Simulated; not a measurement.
# IrLiIn2, PBEsol: a self-consistent calculation at fixed positions

Program: an electronic-structure code (development build), plane waves with its own PAW datasets. The cell is strained, with displaced atoms. It was generated, and needn't be a real material.

## Input

Lengths are in Å, energies in eV and positions fractional. Keys for the starting density, mixing and convergence are left out.

```yaml
crystal:
  lattice:
    - [-0.029939, 3.224553, 3.272367]
    - [3.305503, -0.121578, 3.364006]
    - [3.206207, 3.216896, -0.022281]
  atoms:
    - { symbol: Ir, position: [0.993669, 0.982543, 0.962027] }
    - { symbol: Li, position: [0.435566, 0.49428, 0.510156] }
    - { symbol: In, position: [0.252822, 0.261235, 0.260066] }
    - { symbol: In, position: [0.754804, 0.795817, 0.82284] }
kpoints:
  mp_grid: { grid: [5, 5, 5], shift: [0.0, 0.5, 0.0] }
magnetization:
  spin_polarized: false
scf:
  occupations: { method: cold, width: 0.0144 }
  lower_state_search: "off"
hamiltonian:
  pseudopotentials: { kind: paw }
  xc: pbesol
basis:
  ecutwfc: 420
```

## Result

- Free energy: -23051.0757 eV per cell, -5762.7689 eV per atom (its zero depends on the PAW datasets)
- Energy extrapolated to zero smearing: -23051.0757 eV per cell
- Valence electrons: 46
- k-points at the start of the run: 63
- Spin: not polarised

Electrons near each atom are the smooth valence density's integral over a sphere (radii in Å: Ir 1.40, Li 1.40, In 1.40). The spheres may overlap, only waves up to 11 Å⁻¹ are summed, and the values aren't ionic charges.

| Atom | Electrons |
|---|---|
| Ir 1 | 16.28 |
| Li 2 | 2.88 |
| In 3 | 11.59 |
| In 4 | 12.08 |

Long-wave Fourier components of the smooth valence density, as its integral over the cell times exp(-iG·r), in electrons:

| h k l | d, Å | Re | Im |
|---|---|---|---|
| 0 1 0 | 3.924 | 12.1 | 0.94 |
| 1 0 0 | 3.782 | 10.3 | -0.36 |
| 0 0 1 | 3.768 | 13.0 | 2.12 |
| 1 1 1 | 3.735 | 4.31 | 6.32 |
| 1 1 0 | 3.327 | -3.33 | 5.82 |
| 1 0 1 | 3.278 | -3.00 | 8.16 |
| 0 1 1 | 3.268 | -1.88 | 10.3 |
| 0 1 -1 | 2.376 | 20.8 | 0.16 |
| 1 -1 0 | 2.361 | 20.4 | 1.88 |
| 1 2 1 | 2.355 | 16.4 | -2.19 |
| 1 0 -1 | 2.309 | 19.3 | 1.94 |
| 2 1 1 | 2.297 | 17.0 | -0.93 |
| 1 1 2 | 2.271 | 14.4 | -1.87 |
| 1 2 0 | 2.038 | 2.33 | 1.68 |

This state isn't known to be the ground state.
